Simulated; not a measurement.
# Se2Y2, PBE: a self-consistent calculation at fixed positions

Program: an electronic-structure code (development build), plane waves with its own PAW datasets. The cell is strained, with displaced atoms. It was generated, and needn't be a real material.

## Input

Lengths are in Å, energies in eV and positions fractional. Keys for the starting density, mixing and convergence are left out.

```yaml
crystal:
  lattice:
    - [-2.950796, 0.02719, 2.862512]
    - [2.863193, 9.6e-05, 2.774909]
    - [-0.027094, 5.77824, 0.027286]
  atoms:
    - { symbol: Se, position: [0.029403, 0.021919, 0.969427] }
    - { symbol: Se, position: [0.531813, 0.523436, 0.499285] }
    - { symbol: "Y", position: [0.982301, 0.014814, 0.465048] }
    - { symbol: "Y", position: [0.493065, 0.526939, 0.008791] }
kpoints:
  mp_grid: { grid: [5, 5, 3], shift: [0.5, 0.0, 0.5] }
magnetization:
  spin_polarized: false
scf:
  occupations: { method: fermi_dirac }
  lower_state_search: "off"
hamiltonian:
  pseudopotentials: { kind: paw }
  xc: pbe
basis:
  ecutwfc: 420
```

## Result

- Free energy: -18642.4315 eV per cell, -4660.6079 eV per atom (its zero depends on the PAW datasets)
- Energy extrapolated to zero smearing: -18642.3958 eV per cell
- Valence electrons: 54
- k-points at the start of the run: 38
- Spin: not polarised

Electrons near each atom are the smooth valence density's integral over a sphere (radii in Å: Se 1.40, Y 1.40). The spheres may overlap, only waves up to 11 Å⁻¹ are summed, and the values aren't ionic charges.

| Atom | Electrons |
|---|---|
| Se 1 | 15.23 |
| Se 2 | 15.25 |
| Y 3 | 8.95 |
| Y 4 | 8.94 |

Long-wave Fourier components of the smooth valence density, as its integral over the cell times exp(-iG·r), in electrons:

| h k l | d, Å | Re | Im |
|---|---|---|---|
| 0 0 1 | 5.778 | -0.07 | 0.27 |
| 1 0 0 | 4.109 | 0.00 | 0.68 |
| 0 1 0 | 3.985 | 0.09 | 0.65 |
| 1 0 1 | 3.370 | 11.7 | -4.10 |
| 1 0 -1 | 3.328 | 10.5 | -6.64 |
| 0 1 1 | 3.281 | 11.6 | -0.46 |
| 0 1 -1 | 3.280 | 11.1 | -3.05 |
| 1 -1 0 | 2.906 | 31.2 | 1.05 |
| 0 0 2 | 2.889 | 30.0 | 5.65 |
| 1 1 0 | 2.818 | 29.4 | -7.36 |
| 1 -1 1 | 2.606 | 0.24 | 0.77 |
| 1 -1 -1 | 2.587 | -0.42 | -0.54 |
| 1 1 1 | 2.542 | 0.53 | 0.23 |
| 1 1 -1 | 2.523 | -0.58 | -0.87 |

This state isn't known to be the ground state.
